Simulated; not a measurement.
# Ca7O8, r2SCAN +U: a self-consistent calculation at fixed positions

Program: an electronic-structure code (development build), plane waves with its own PAW datasets. The cell is a crystal's, with a point defect. It was generated, and needn't be a real material.

## Input

Lengths are in Å, energies in eV and positions fractional. Keys for the starting density, mixing and convergence are left out.

```yaml
crystal:
  lattice:
    - [0.0, 4.85576993, 4.85576993]
    - [4.85576993, 0.0, 4.85576993]
    - [4.85576993, 4.85576993, 0.0]
  atoms:
    - { symbol: Ca, position: [0.999559695, 0.000440305, 0.520802629] }
    - { symbol: Ca, position: [0.010996418, 0.510173225, 0.989003582] }
    - { symbol: Ca, position: [0.989003582, 0.489826775, 0.510173225] }
    - { symbol: Ca, position: [0.510173225, 0.010996418, 0.989003582] }
    - { symbol: Ca, position: [0.489826775, 0.989003582, 0.510173225] }
    - { symbol: Ca, position: [0.500471237, 0.499528763, 0.977589242] }
    - { symbol: Ca, position: [0.500476816, 0.499523184, 0.521641902] }
    - { symbol: O, position: [0.25, 0.25, 0.25] }
    - { symbol: O, position: [0.259721385, 0.259721385, 0.740278615] }
    - { symbol: O, position: [0.259721385, 0.740278615, 0.259721385] }
    - { symbol: O, position: [0.259721385, 0.740278615, 0.740278615] }
    - { symbol: O, position: [0.740278615, 0.259721385, 0.259721385] }
    - { symbol: O, position: [0.740278615, 0.259721385, 0.740278615] }
    - { symbol: O, position: [0.740278615, 0.740278615, 0.259721385] }
    - { symbol: O, position: [0.75, 0.75, 0.75] }
kpoints:
  mp_grid: { grid: [3, 3, 3], shift: [0.0, 0.0, 0.0] }
magnetization:
  spin_polarized: true
  initial_magnetization: 2.0
scf:
  occupations: { method: gaussian, width: 0.0973 }
hamiltonian:
  pseudopotentials: { kind: paw }
  xc: r2scan
  hubbard:
    projectors: all-electron-ortho-atomic
    sites: [{ species: O, l: p, u_eff: 8.75 }]
basis:
  ecutwfc: 500
```

## Result

- Free energy: -17308.3827 eV per cell, -1153.8922 eV per atom (its zero depends on the PAW datasets)
- Energy extrapolated to zero smearing: -17308.3827 eV per cell
- Valence electrons: 118
- k-points at the start of the run: 10
- Spin: collinear
- Total spin moment of the cell: about 0.0 μB

Electrons near each atom are the smooth valence density's integral over a sphere (radii in Å: Ca 1.40, O 0.95). The spheres may overlap, only waves up to 11 Å⁻¹ are summed, and the values aren't ionic charges. The spin moments are the program's own, from other spheres that don't overlap.

| Atom | Electrons | Spin moment, μB |
|---|---|---|
| Ca 1 | 8.50 | 0.00 |
| Ca 2 | 8.51 | 0.00 |
| Ca 3 | 8.51 | 0.00 |
| Ca 4 | 8.51 | 0.00 |
| Ca 5 | 8.51 | 0.00 |
| Ca 6 | 8.51 | 0.00 |
| Ca 7 | 8.71 | 0.00 |
| O 8 | 5.80 | 0.00 |
| O 9 | 5.77 | 0.00 |
| O 10 | 5.48 | -0.89 |
| O 11 | 5.83 | 0.00 |
| O 12 | 5.48 | 0.89 |
| O 13 | 5.83 | 0.00 |
| O 14 | 5.77 | 0.00 |
| O 15 | 5.80 | 0.00 |

Long-wave Fourier components of the smooth valence density, as its integral over the cell times exp(-iG·r), in electrons:

| h k l | d, Å | Re | Im |
|---|---|---|---|
| 0 0 1 | 5.607 | -10.0 | 6.02 |
| 0 1 0 | 5.607 | -10.1 | -0.07 |
| 1 0 0 | 5.607 | -10.1 | 0.07 |
| 1 1 1 | 5.607 | -10.0 | 6.02 |
| 0 1 1 | 4.856 | -7.21 | -1.17 |
| 1 0 1 | 4.856 | -7.23 | -1.21 |
| 1 1 0 | 4.856 | -7.94 | 0.00 |
| 0 1 -1 | 3.433 | -6.07 | 0.88 |
| 1 0 -1 | 3.433 | -6.06 | 0.84 |
| 1 1 2 | 3.433 | -6.12 | -1.71 |
| 1 2 1 | 3.433 | -6.06 | -0.84 |
| 1 -1 0 | 3.433 | -5.45 | -0.04 |
| 2 1 1 | 3.433 | -6.07 | -0.88 |
| 0 1 2 | 2.928 | -4.69 | -1.28 |

This state isn't known to be the ground state.
